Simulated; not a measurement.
# Si4Co2V2, a composed functional: a self-consistent calculation at fixed positions

Program: an electronic-structure code (development build), plane waves with its own PAW datasets. The cell is a known structure type with other elements put in, then strained and with its atoms displaced. It was generated, and needn't be a real material.

## Input

Lengths are in Å, energies in eV and positions fractional. Keys for the starting density, mixing and convergence are left out.

```yaml
crystal:
  lattice:
    - [4.044653, -0.026927, 0.075692]
    - [-0.024427, 3.62984, -0.020429]
    - [-1.454763, -0.030115, 7.411596]
  atoms:
    - { symbol: Si, position: [0.061529, 0.272241, 0.09272] }
    - { symbol: Si, position: [0.956661, 0.733981, 0.906914] }
    - { symbol: Co, position: [0.115051, 0.242102, 0.388674] }
    - { symbol: Co, position: [0.873433, 0.741068, 0.615469] }
    - { symbol: V, position: [0.409052, 0.263671, 0.795526] }
    - { symbol: V, position: [0.588868, 0.723039, 0.211062] }
    - { symbol: Si, position: [0.653097, 0.256536, 0.476005] }
    - { symbol: Si, position: [0.346813, 0.746886, 0.514804] }
kpoints:
  mp_grid: { grid: [3, 3, 2], shift: [0, 0, 0] }
magnetization:
  spin_polarized: false
scf:
  occupations: { method: fermi_dirac, width: 0.0908 }
hamiltonian:
  pseudopotentials: { kind: paw }
  xc: { exchange: pbesol, correlation: pbesol, exx: { coeff: 0.123 } }
basis:
  ecutwfc: 420
```

## Result

The hybrid ran on the mesh above. Its free energy and density were then corrected to a 5×5×3 mesh, by adding the change that a PBEsol run showed between the two meshes.

- Free energy: -18465.4449 eV per cell, -2308.1806 eV per atom (its zero depends on the PAW datasets)
- Valence electrons: 76
- k-points at the start of the run: 10
- Spin: not polarised

Electrons near each atom are the smooth valence density's integral over a sphere (radii in Å: Si 1.40, Co 1.39, V 1.40). The spheres may overlap, only waves up to 11 Å⁻¹ are summed, and the values aren't ionic charges.

| Atom | Electrons |
|---|---|
| Si 1 | 3.72 |
| Si 2 | 3.74 |
| Co 3 | 17.74 |
| Co 4 | 17.69 |
| V 5 | 11.86 |
| V 6 | 11.93 |
| Si 7 | 4.67 |
| Si 8 | 4.61 |

Long-wave Fourier components of the smooth valence density, as its integral over the cell times exp(-iG·r), in electrons:

| h k l | d, Å | Re | Im |
|---|---|---|---|
| 0 0 1 | 7.437 | -19.2 | 0.01 |
| 1 0 0 | 3.983 | 5.52 | 0.43 |
| 1 0 -1 | 3.798 | -11.7 | -0.80 |
| 0 0 2 | 3.719 | -7.52 | 0.79 |
| 0 1 0 | 3.629 | -3.07 | -0.09 |
| 1 0 1 | 3.281 | -17.7 | -0.73 |
| 0 1 -1 | 3.276 | 1.56 | 0.01 |
| 0 1 1 | 3.248 | -2.98 | -0.31 |
| 1 0 -2 | 2.991 | -6.46 | -0.60 |
| 1 -1 0 | 2.703 | 25.3 | -0.63 |
| 1 1 0 | 2.663 | -22.1 | -1.77 |
| 1 -1 -1 | 2.636 | -31.3 | 0.21 |
| 1 1 -1 | 2.612 | 33.4 | 3.24 |
| 0 1 -2 | 2.611 | -28.1 | -2.33 |

This state isn't known to be the ground state.
